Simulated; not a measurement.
# Si2As2Ta2, PBE: a self-consistent calculation at fixed positions

Program: an electronic-structure code (development build), plane waves with its own PAW datasets. The cell is strained, with displaced atoms. It was generated, and needn't be a real material.

## Input

Lengths are in Å, energies in eV and positions fractional. Keys for the starting density, mixing and convergence are left out.

```yaml
crystal:
  lattice:
    - [3.300779, -0.006488, -0.012514]
    - [-0.006488, 3.507536, 0.001503]
    - [-0.028099, 0.003374, 7.705899]
  atoms:
    - { symbol: Si, position: [0.977005, 0.031028, 0.998625] }
    - { symbol: Si, position: [0.538166, 0.542938, 0.007005] }
    - { symbol: As, position: [0.458571, 0.017009, 0.613616] }
    - { symbol: As, position: [0.996328, 0.502317, 0.36451] }
    - { symbol: Ta, position: [0.514218, 0.016076, 0.253015] }
    - { symbol: Ta, position: [0.026692, 0.505286, 0.760061] }
kpoints:
  mp_grid: { grid: [5, 5, 3], shift: [0.0, 0.0, 0.0] }
magnetization:
  spin_polarized: false
scf:
  occupations: { method: fermi_dirac }
  lower_state_search: "off"
hamiltonian:
  pseudopotentials: { kind: paw }
  xc: pbe
basis:
  ecutwfc: 420
```

## Result

- Free energy: -30849.9585 eV per cell, -5141.6598 eV per atom (its zero depends on the PAW datasets)
- Energy extrapolated to zero smearing: -30849.9310 eV per cell
- Valence electrons: 64
- k-points at the start of the run: 38
- Spin: not polarised

Electrons near each atom are the smooth valence density's integral over a sphere (radii in Å: Si 1.40, As 1.40, Ta 1.40). The spheres may overlap, only waves up to 11 Å⁻¹ are summed, and the values aren't ionic charges.

| Atom | Electrons |
|---|---|
| Si 1 | 4.21 |
| Si 2 | 4.22 |
| As 3 | 14.38 |
| As 4 | 14.49 |
| Ta 5 | 11.70 |
| Ta 6 | 11.58 |

Long-wave Fourier components of the smooth valence density, as its integral over the cell times exp(-iG·r), in electrons:

| h k l | d, Å | Re | Im |
|---|---|---|---|
| 0 0 1 | 7.706 | -12.6 | -1.48 |
| 0 0 2 | 3.853 | -12.9 | 1.28 |
| 0 1 0 | 3.507 | -0.06 | -1.44 |
| 1 0 0 | 3.301 | 0.28 | -2.51 |
| 0 1 1 | 3.193 | -1.62 | 1.45 |
| 0 1 -1 | 3.191 | -1.45 | 0.29 |
| 1 0 -1 | 3.042 | -2.35 | 2.91 |
| 1 0 1 | 3.026 | 4.94 | 1.45 |
| 0 1 2 | 2.595 | 1.39 | -18.2 |
| 0 1 -2 | 2.593 | 3.50 | 18.7 |
| 0 0 3 | 2.569 | 12.8 | 2.63 |
| 1 0 -2 | 2.516 | 0.11 | -17.5 |
| 1 0 2 | 2.498 | -4.59 | 18.0 |
| 1 -1 0 | 2.408 | -25.2 | -2.58 |

This state isn't known to be the ground state.
